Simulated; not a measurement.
# O7Ga2Ge2, PBE: a self-consistent calculation at fixed positions

Program: an electronic-structure code (development build), plane waves with its own PAW datasets. The cell is a known structure type with other elements put in, then strained and with its atoms displaced. It was generated, and needn't be a real material.

## Input

Lengths are in Å, energies in eV and positions fractional. Keys for the starting density, mixing and convergence are left out.

```yaml
crystal:
  lattice:
    - [-3.378583, -0.015643, 4.342029]
    - [0.999669, -4.685472, -0.018346]
    - [3.28261, 0.028553, 4.269498]
  atoms:
    - { symbol: O, position: [0.004418, 0.992637, 0.990211] }
    - { symbol: O, position: [0.609656, 0.768258, 0.379636] }
    - { symbol: O, position: [0.415788, 0.220056, 0.564884] }
    - { symbol: O, position: [0.910434, 0.309154, 0.384998] }
    - { symbol: O, position: [0.415799, 0.703532, 0.91135] }
    - { symbol: O, position: [0.072932, 0.688434, 0.602401] }
    - { symbol: O, position: [0.578938, 0.302038, 0.066032] }
    - { symbol: Ga, position: [0.309569, 0.472885, 0.299888] }
    - { symbol: Ga, position: [0.697515, 0.50392, 0.690158] }
    - { symbol: Ge, position: [0.774437, 0.099419, 0.217183] }
    - { symbol: Ge, position: [0.219018, 0.936074, 0.775466] }
kpoints:
  mp_grid: { grid: [4, 4, 4], shift: [0.5, 0.0, 0.0] }
magnetization:
  spin_polarized: false
scf:
  occupations: { method: fermi_dirac }
  lower_state_search: "off"
hamiltonian:
  pseudopotentials: { kind: paw }
  xc: pbe
basis:
  ecutwfc: 420
```

## Result

- Free energy: -20126.1834 eV per cell, -1829.6530 eV per atom (its zero depends on the PAW datasets)
- Energy extrapolated to zero smearing: -20126.1834 eV per cell
- Valence electrons: 96
- k-points at the start of the run: 32
- Spin: not polarised

Electrons near each atom are the smooth valence density's integral over a sphere (radii in Å: O 0.95, Ga 1.40, Ge 1.40). The spheres may overlap, only waves up to 11 Å⁻¹ are summed, and the values aren't ionic charges.

| Atom | Electrons |
|---|---|
| O 1 | 6.14 |
| O 2 | 5.75 |
| O 3 | 5.79 |
| O 4 | 5.81 |
| O 5 | 5.67 |
| O 6 | 5.68 |
| O 7 | 5.73 |
| Ga 8 | 12.01 |
| Ga 9 | 12.01 |
| Ge 10 | 15.36 |
| Ge 11 | 15.70 |

Long-wave Fourier components of the smooth valence density, as its integral over the cell times exp(-iG·r), in electrons:

| h k l | d, Å | Re | Im |
|---|---|---|---|
| 1 0 0 | 5.252 | -7.07 | 1.18 |
| 0 0 1 | 5.148 | -5.56 | -1.05 |
| 0 1 0 | 4.692 | -1.72 | -3.26 |
| 1 0 1 | 4.305 | 12.5 | 1.14 |
| 1 -1 0 | 3.826 | 1.23 | -3.05 |
| 0 1 1 | 3.776 | -3.05 | 1.99 |
| 1 0 -1 | 3.261 | -10.7 | -1.88 |
| 1 1 0 | 3.244 | 23.4 | -0.47 |
| 0 1 -1 | 3.224 | 28.7 | -0.96 |
| 1 -1 1 | 3.177 | 38.7 | 1.94 |
| 1 1 1 | 3.167 | 40.5 | 0.64 |
| 1 -1 -1 | 2.974 | -34.6 | 1.67 |
| 2 0 1 | 2.647 | 16.6 | 0.06 |
| 2 0 0 | 2.626 | -13.8 | -0.21 |

This state isn't known to be the ground state.
